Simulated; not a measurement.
# SbFe2Na3O6, r2SCAN: a self-consistent calculation at fixed positions

Program: an electronic-structure code (development build), plane waves with its own PAW datasets. The cell is strained, with displaced atoms. It was generated, and needn't be a real material.

## Input

Lengths are in Å, energies in eV and positions fractional. Keys for the starting density, mixing and convergence are left out.

```yaml
crystal:
  lattice:
    - [2.739589, 4.728786, 0.002597]
    - [2.761746, -4.74159, -0.00817]
    - [1.845001, -0.010557, -5.545325]
  atoms:
    - { symbol: Sb, position: [0.991569, 0.00789, 0.005423] }
    - { symbol: Fe, position: [0.648441, 0.322719, 0.007421] }
    - { symbol: Fe, position: [0.327444, 0.663814, 0.005308] }
    - { symbol: Na, position: [0.510488, 0.513057, 0.502628] }
    - { symbol: Na, position: [0.835415, 0.15706, 0.508302] }
    - { symbol: Na, position: [0.17116, 0.836111, 0.494477] }
    - { symbol: O, position: [0.615731, 0.91496, 0.219061] }
    - { symbol: O, position: [0.070393, 0.377469, 0.790697] }
    - { symbol: O, position: [0.372132, 0.054454, 0.802458] }
    - { symbol: O, position: [0.934865, 0.620665, 0.207645] }
    - { symbol: O, position: [0.735949, 0.7329, 0.797363] }
    - { symbol: O, position: [0.254708, 0.246418, 0.197981] }
kpoints:
  mp_grid: { grid: [4, 4, 3], shift: [0.0, 0.5, 0.5] }
magnetization:
  spin_polarized: false
scf:
  occupations: { method: fermi_dirac, width: 0.0283 }
  lower_state_search: "off"
hamiltonian:
  pseudopotentials: { kind: paw }
  xc: r2scan
basis:
  ecutwfc: 500
```

## Result

- Free energy: -23349.0093 eV per cell, -1945.7508 eV per atom (its zero depends on the PAW datasets)
- Energy extrapolated to zero smearing: -23349.0093 eV per cell
- Valence electrons: 110
- k-points at the start of the run: 24
- Spin: not polarised

Electrons near each atom are the smooth valence density's integral over a sphere (radii in Å: Sb 1.40, Fe 1.40, Na 1.40, O 0.95). The spheres may overlap, only waves up to 11 Å⁻¹ are summed, and the values aren't ionic charges.

| Atom | Electrons |
|---|---|
| Sb 1 | 13.55 |
| Fe 2 | 15.41 |
| Fe 3 | 15.42 |
| Na 4 | 8.43 |
| Na 5 | 8.38 |
| Na 6 | 8.38 |
| O 7 | 5.71 |
| O 8 | 5.69 |
| O 9 | 5.67 |
| O 10 | 5.66 |
| O 11 | 5.65 |
| O 12 | 5.71 |

Long-wave Fourier components of the smooth valence density, as its integral over the cell times exp(-iG·r), in electrons:

| h k l | d, Å | Re | Im |
|---|---|---|---|
| 0 0 1 | 5.543 | 25.9 | -1.39 |
| 1 -1 0 | 4.735 | 1.46 | 1.05 |
| 0 1 0 | 4.577 | 0.31 | 0.60 |
| 1 0 0 | 4.563 | -1.81 | -0.61 |
| 0 1 1 | 4.142 | -0.25 | -2.29 |
| 1 0 1 | 4.125 | -2.02 | -1.37 |
| 1 -1 -1 | 3.604 | -0.73 | -0.51 |
| 1 -1 1 | 3.596 | -2.38 | -0.45 |
| 0 1 -1 | 3.127 | -3.80 | -1.58 |
| 1 0 -1 | 3.125 | -3.69 | -1.60 |
| 0 0 2 | 2.772 | 27.3 | -2.01 |
| 0 1 2 | 2.732 | -4.30 | 0.11 |
| 1 0 2 | 2.726 | -3.58 | -0.75 |
| 1 1 1 | 2.715 | 9.81 | 2.45 |

This state isn't known to be the ground state.
